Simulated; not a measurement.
# Ir2B2Ba, PBE: a self-consistent calculation at fixed positions

Program: an electronic-structure code (development build), plane waves with its own PAW datasets. The cell is strained, with displaced atoms. It was generated, and needn't be a real material.

## Input

Lengths are in Å, energies in eV and positions fractional. Keys for the starting density, mixing and convergence are left out.

```yaml
crystal:
  lattice:
    - [-0.015523, 4.089572, -0.0518]
    - [3.934241, -0.015523, 0.082961]
    - [1.839114, 2.112106, -5.663061]
  atoms:
    - { symbol: Ir, position: [0.744098, 0.223183, 0.492876] }
    - { symbol: Ir, position: [0.218919, 0.730407, 0.479732] }
    - { symbol: B, position: [0.446368, 0.340354, 0.24395] }
    - { symbol: B, position: [0.619493, 0.626185, 0.726245] }
    - { symbol: Ba, position: [0.960574, 0.003321, 0.980256] }
kpoints:
  mp_grid: { grid: [5, 5, 3], shift: [0.5, 0.5, 0.0] }
magnetization:
  spin_polarized: false
scf:
  occupations: { method: fermi_dirac }
  lower_state_search: "off"
hamiltonian:
  pseudopotentials: { kind: paw }
  xc: pbe
basis:
  ecutwfc: 420
```

## Result

- Free energy: -30131.1221 eV per cell, -6026.2244 eV per atom (its zero depends on the PAW datasets)
- Energy extrapolated to zero smearing: -30131.0623 eV per cell
- Valence electrons: 50
- k-points at the start of the run: 38
- Spin: not polarised

Electrons near each atom are the smooth valence density's integral over a sphere (radii in Å: Ir 1.40, B 1.15, Ba 1.40). The spheres may overlap, only waves up to 11 Å⁻¹ are summed, and the values aren't ionic charges.

| Atom | Electrons |
|---|---|
| Ir 1 | 15.88 |
| Ir 2 | 15.84 |
| B 3 | 2.48 |
| B 4 | 2.45 |
| Ba 5 | 7.44 |

Long-wave Fourier components of the smooth valence density, as its integral over the cell times exp(-iG·r), in electrons:

| h k l | d, Å | Re | Im |
|---|---|---|---|
| 0 0 1 | 5.673 | -22.0 | -1.63 |
| 1 0 1 | 3.878 | 0.12 | 1.46 |
| 1 0 0 | 3.815 | 3.63 | 2.07 |
| 0 1 0 | 3.764 | 3.20 | -0.26 |
| 0 1 1 | 3.667 | 2.57 | 0.07 |
| 1 -1 0 | 2.844 | -13.5 | 0.64 |
| 0 0 2 | 2.837 | 18.9 | 3.47 |
| 1 1 1 | 2.824 | -12.2 | -5.35 |
| 1 0 2 | 2.813 | 7.57 | 2.25 |
| 0 1 -1 | 2.785 | 3.53 | -0.48 |
| 1 0 -1 | 2.742 | 3.26 | -0.02 |
| 0 1 2 | 2.670 | 2.94 | 0.69 |
| 1 -1 1 | 2.593 | 18.2 | 2.08 |
| 1 1 0 | 2.541 | 18.4 | 4.78 |

This state isn't known to be the ground state.
